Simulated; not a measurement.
# Fe6Pb2Te6, a composed functional +U: a self-consistent calculation at fixed positions

Program: an electronic-structure code (development build), plane waves with its own PAW datasets. The cell is a known structure type with other elements put in, at an estimated volume. It was generated, and needn't be a real material.

## Input

Lengths are in Å, energies in eV and positions fractional. Keys for the starting density, mixing and convergence are left out.

```yaml
crystal:
  lattice:
    - [9.499003, 0.0, 0.0]
    - [-4.749502, 8.226381, 0.0]
    - [0.0, 0.0, 4.290299]
  atoms:
    - { symbol: Fe, position: [0.1701, 0.1493, 0.25] }
    - { symbol: Fe, position: [0.0208, 0.1701, 0.75] }
    - { symbol: Fe, position: [0.8507, 0.0208, 0.25] }
    - { symbol: Fe, position: [0.8299, 0.8507, 0.75] }
    - { symbol: Fe, position: [0.9792, 0.8299, 0.25] }
    - { symbol: Fe, position: [0.1493, 0.9792, 0.75] }
    - { symbol: Pb, position: [0.6667, 0.3333, 0.25] }
    - { symbol: Pb, position: [0.3334, 0.6667, 0.75] }
    - { symbol: Te, position: [0.0462, 0.357, 0.25] }
    - { symbol: Te, position: [0.6892, 0.0462, 0.75] }
    - { symbol: Te, position: [0.643, 0.6892, 0.25] }
    - { symbol: Te, position: [0.9538, 0.643, 0.75] }
    - { symbol: Te, position: [0.3108, 0.9538, 0.25] }
    - { symbol: Te, position: [0.357, 0.3108, 0.75] }
kpoints:
  mp_grid: { grid: [3, 3, 4], shift: [0.0, 0.0, 0.0] }
magnetization:
  spin_polarized: false
scf:
  occupations: { method: fermi_dirac }
  lower_state_search: "off"
hamiltonian:
  pseudopotentials: { kind: paw }
  xc:
    exchange: { pbe: { weight: 1.0, kappa: 0.685, mu: 0.2448 } }
    correlation: pbesol
  hubbard:
    projectors: all-electron-ortho-atomic
    sites: [{ species: Fe, l: d, u_eff: 3.4 }]
basis:
  ecutwfc: 420
```

## Result

- Free energy: -92903.0862 eV per cell, -6635.9347 eV per atom (its zero depends on the PAW datasets)
- Energy extrapolated to zero smearing: -92903.0562 eV per cell
- Valence electrons: 220
- k-points at the start of the run: 15
- Spin: not polarised

Electrons near each atom are the smooth valence density's integral over a sphere (radii in Å: Fe 1.40, Pb 1.40, Te 1.40). The spheres may overlap, only waves up to 11 Å⁻¹ are summed, and the values aren't ionic charges.

| Atom | Electrons |
|---|---|
| Fe 1 | 15.66 |
| Fe 2 | 15.66 |
| Fe 3 | 15.66 |
| Fe 4 | 15.66 |
| Fe 5 | 15.66 |
| Fe 6 | 15.66 |
| Pb 7 | 11.79 |
| Pb 8 | 11.79 |
| Te 9 | 14.15 |
| Te 10 | 14.15 |
| Te 11 | 14.15 |
| Te 12 | 14.15 |
| Te 13 | 14.15 |
| Te 14 | 14.15 |

Eigenvalues of the Hubbard occupation matrices (for one spin):

- Fe 1 3d: 0.30 0.33 0.94 0.95 0.95
- Fe 2 3d: 0.30 0.33 0.94 0.95 0.95
- Fe 3 3d: 0.30 0.33 0.94 0.95 0.95
- Fe 4 3d: 0.30 0.33 0.94 0.95 0.95
- Fe 5 3d: 0.30 0.33 0.94 0.95 0.95
- Fe 6 3d: 0.30 0.33 0.94 0.95 0.95

Long-wave Fourier components of the smooth valence density, as its integral over the cell times exp(-iG·r), in electrons:

| h k l | d, Å | Re | Im |
|---|---|---|---|
| 0 1 0 | 8.226 | 49.1 | 0.00 |
| 1 -1 0 | 8.226 | 49.1 | 0.00 |
| 1 0 0 | 8.226 | 49.1 | 0.00 |
| 1 -2 0 | 4.750 | 2.85 | -0.01 |
| 1 1 0 | 4.750 | 2.85 | -0.01 |
| 2 -1 0 | 4.750 | 2.85 | -0.01 |
| 0 2 0 | 4.113 | -8.68 | 0.00 |
| 2 -2 0 | 4.113 | -8.67 | 0.01 |
| 2 0 0 | 4.113 | -8.67 | 0.01 |
| 0 1 1 | 3.804 | -7.63 | 0.00 |
| 0 1 -1 | 3.804 | 7.63 | 0.00 |
| 1 -1 1 | 3.804 | -7.62 | 0.00 |
| 1 -1 -1 | 3.804 | 7.62 | 0.00 |
| 1 0 1 | 3.804 | 7.62 | 0.00 |

This state isn't known to be the ground state.
